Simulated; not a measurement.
# ReRb2F6, a composed functional: a self-consistent calculation at fixed positions

Program: an electronic-structure code (development build), plane waves with its own PAW datasets. The cell is a known structure type with other elements put in, at an estimated volume. It was generated, and needn't be a real material.

## Input

Lengths are in Å, energies in eV and positions fractional. Keys for the starting density, mixing and convergence are left out.

```yaml
crystal:
  lattice:
    - [3.01852151, 5.22823236, 0.0]
    - [-3.01852151, 5.22823236, 0.0]
    - [0.0, 0.0, 4.84627449]
  atoms:
    - { symbol: Re, position: [0.0, 0.0, 0.5] }
    - { symbol: Rb, position: [0.6667, 0.6666, 0.20338] }
    - { symbol: Rb, position: [0.3333, 0.3334, 0.79662] }
    - { symbol: F, position: [0.15652, 0.15648, 0.2798] }
    - { symbol: F, position: [0.687, 0.15652, 0.2798] }
    - { symbol: F, position: [0.15648, 0.687, 0.2798] }
    - { symbol: F, position: [0.313, 0.84352, 0.7202] }
    - { symbol: F, position: [0.84352, 0.84348, 0.7202] }
    - { symbol: F, position: [0.84348, 0.313, 0.7202] }
kpoints:
  mp_grid: { grid: [4, 4, 4], shift: [0.0, 0.0, 0.0] }
magnetization:
  spin_polarized: false
scf:
  occupations: { method: gaussian, width: 0.0908 }
  lower_state_search: "off"
hamiltonian:
  pseudopotentials: { kind: paw }
  xc: { exchange: { rpw86: 0.23, slater: 0.77 }, correlation: pbe }
basis:
  ecutwfc: 420
```

## Result

- Free energy: -21708.5983 eV per cell, -2412.0665 eV per atom (its zero depends on the PAW datasets)
- Energy extrapolated to zero smearing: -21708.5389 eV per cell
- Valence electrons: 75
- k-points at the start of the run: 24
- Spin: not polarised

Electrons near each atom are the smooth valence density's integral over a sphere (radii in Å: Re 1.40, Rb 1.40, F 0.96). The spheres may overlap, only waves up to 11 Å⁻¹ are summed, and the values aren't ionic charges.

| Atom | Electrons |
|---|---|
| Re 1 | 14.27 |
| Rb 2 | 7.42 |
| Rb 3 | 7.42 |
| F 4 | 6.69 |
| F 5 | 6.69 |
| F 6 | 6.69 |
| F 7 | 6.69 |
| F 8 | 6.69 |
| F 9 | 6.69 |

Long-wave Fourier components of the smooth valence density, as its integral over the cell times exp(-iG·r), in electrons:

| h k l | d, Å | Re | Im |
|---|---|---|---|
| 0 1 0 | 5.228 | 14.5 | 0.00 |
| 1 0 0 | 5.228 | 14.6 | 0.00 |
| 1 1 0 | 5.228 | 14.6 | 0.00 |
| 0 0 1 | 4.846 | -14.9 | 0.00 |
| 0 1 1 | 3.554 | -12.6 | 0.00 |
| 0 1 -1 | 3.554 | -12.1 | 0.00 |
| 1 0 1 | 3.554 | -12.6 | 0.00 |
| 1 0 -1 | 3.554 | -12.1 | 0.00 |
| 1 1 1 | 3.554 | -12.1 | 0.00 |
| 1 1 -1 | 3.554 | -12.6 | 0.00 |
| 1 2 0 | 3.018 | 5.94 | -0.01 |
| 1 -1 0 | 3.018 | 5.94 | -0.01 |
| 2 1 0 | 3.018 | 5.94 | 0.01 |
| 0 2 0 | 2.614 | -11.2 | 0.00 |

This state isn't known to be the ground state.
